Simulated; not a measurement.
# Rb2O6HfOs, PBE: a self-consistent calculation at fixed positions

Program: an electronic-structure code (development build), plane waves with its own PAW datasets. The cell is a known structure type with other elements put in, at an estimated volume. It was generated, and needn't be a real material.

## Input

Lengths are in Å, energies in eV and positions fractional. Keys for the starting density, mixing and convergence are left out.

```yaml
crystal:
  lattice:
    - [0.0, 4.193435, 4.193435]
    - [4.193435, 0.0, 4.193435]
    - [4.193435, 4.193435, 0.0]
  atoms:
    - { symbol: Rb, position: [0.25, 0.25, 0.25] }
    - { symbol: Rb, position: [0.75, 0.75, 0.75] }
    - { symbol: O, position: [0.7744, 0.2256, 0.2256] }
    - { symbol: O, position: [0.2256, 0.7744, 0.2256] }
    - { symbol: O, position: [0.2256, 0.7744, 0.7744] }
    - { symbol: O, position: [0.7744, 0.2256, 0.7744] }
    - { symbol: O, position: [0.2256, 0.2256, 0.7744] }
    - { symbol: O, position: [0.7744, 0.7744, 0.2256] }
    - { symbol: Hf, position: [0.5, 0.5, 0.5] }
    - { symbol: Os, position: [0.0, 0.0, 0.0] }
kpoints:
  mp_grid: { grid: [4, 4, 4], shift: [0.0, 0.0, 0.0] }
magnetization:
  spin_polarized: false
scf:
  occupations: { method: fermi_dirac }
  lower_state_search: "off"
hamiltonian:
  pseudopotentials: { kind: paw }
  xc: pbe
basis:
  ecutwfc: 420
```

## Result

- Free energy: -37048.4508 eV per cell, -3704.8451 eV per atom (its zero depends on the PAW datasets)
- Energy extrapolated to zero smearing: -37048.3782 eV per cell
- Valence electrons: 96
- k-points at the start of the run: 8
- Spin: not polarised

Electrons near each atom are the smooth valence density's integral over a sphere (radii in Å: Rb 1.40, O 0.95, Hf 1.40, Os 1.40). The spheres may overlap, only waves up to 11 Å⁻¹ are summed, and the values aren't ionic charges.

| Atom | Electrons |
|---|---|
| Rb 1 | 7.52 |
| Rb 2 | 7.52 |
| O 3 | 5.69 |
| O 4 | 5.69 |
| O 5 | 5.69 |
| O 6 | 5.69 |
| O 7 | 5.69 |
| O 8 | 5.69 |
| Hf 9 | 23.63 |
| Os 10 | 16.01 |

Long-wave Fourier components of the smooth valence density, as its integral over the cell times exp(-iG·r), in electrons:

| h k l | d, Å | Re | Im |
|---|---|---|---|
| 0 0 1 | 4.842 | -4.25 | 0.00 |
| 0 1 0 | 4.842 | -4.25 | 0.00 |
| 1 0 0 | 4.842 | -4.25 | 0.00 |
| 1 1 1 | 4.842 | -4.25 | 0.00 |
| 0 1 1 | 4.193 | 31.0 | 0.00 |
| 1 0 1 | 4.193 | 31.0 | 0.00 |
| 1 1 0 | 4.193 | 31.0 | 0.00 |
| 0 1 -1 | 2.965 | 25.9 | 0.00 |
| 1 0 -1 | 2.965 | 25.9 | 0.00 |
| 1 1 2 | 2.965 | 25.9 | 0.00 |
| 1 2 1 | 2.965 | 25.9 | 0.00 |
| 1 -1 0 | 2.965 | 25.9 | 0.00 |
| 2 1 1 | 2.965 | 25.9 | 0.00 |
| 0 1 2 | 2.529 | -9.13 | 0.00 |

This state isn't known to be the ground state.
